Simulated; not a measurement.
# SH2, r2SCAN: a self-consistent calculation at fixed positions

Program: an electronic-structure code (development build), plane waves with its own PAW datasets. The system is an isolated atom, molecule or cluster in a periodic box.

## Input

Lengths are in Å, energies in eV and positions fractional. Keys for the starting density, mixing and convergence are left out.

```yaml
crystal:
  lattice:
    - [11.78946, 0.0, 0.0]
    - [0.0, 12.113244, 0.0]
    - [0.0, 0.0, 13.231726]
  atoms:
    - { symbol: S, position: [0.475569622, 0.462857749, 0.512807052] }
    - { symbol: H, position: [0.516156671, 0.498343556, 0.423732245] }
    - { symbol: H, position: [0.524430378, 0.537142251, 0.576267755] }
kpoints:
  mp_grid: { grid: [1, 1, 1], shift: [0.0, 0.0, 0.0] }
magnetization:
  spin_polarized: false
scf:
  occupations: { method: fermi_dirac }
  lower_state_search: "off"
hamiltonian:
  pseudopotentials: { kind: paw }
  xc: r2scan
basis:
  ecutwfc: 500
```

## Result

- Free energy: -937.9330 eV per cell, -312.6443 eV per atom (its zero depends on the PAW datasets)
- Energy extrapolated to zero smearing: -937.9330 eV per cell
- Valence electrons: 8
- k-points at the start of the run: 1
- Spin: not polarised

Electrons near each atom are the smooth valence density's integral over a sphere (radii in Å: S 1.32, H 0.66). The spheres may overlap, only waves up to 11 Å⁻¹ are summed, and the values aren't ionic charges.

| Atom | Electrons |
|---|---|
| S 1 | 5.61 |
| H 2 | 0.76 |
| H 3 | 0.74 |

Long-wave Fourier components of the smooth valence density, as its integral over the cell times exp(-iG·r), in electrons:

| h k l | d, Å | Re | Im |
|---|---|---|---|
| 0 0 1 | 13.232 | -7.51 | 0.48 |
| 0 1 0 | 12.113 | -7.43 | -1.18 |
| 1 0 0 | 11.790 | -7.49 | -0.68 |
| 0 1 1 | 8.935 | 6.99 | 0.71 |
| 0 1 -1 | 8.935 | 6.93 | 1.57 |
| 1 0 1 | 8.802 | 7.07 | 0.22 |
| 1 0 -1 | 8.802 | 6.98 | 1.11 |
| 1 1 0 | 8.449 | 6.78 | 1.72 |
| 1 -1 0 | 8.449 | 7.13 | -0.47 |
| 1 1 1 | 7.121 | -6.42 | -1.30 |
| 1 1 -1 | 7.121 | -6.29 | -2.04 |
| 1 -1 1 | 7.121 | -6.70 | 0.86 |
| 1 -1 -1 | 7.121 | -6.68 | 0.02 |
| 0 0 2 | 6.616 | 6.18 | -0.84 |

This state isn't known to be the ground state.
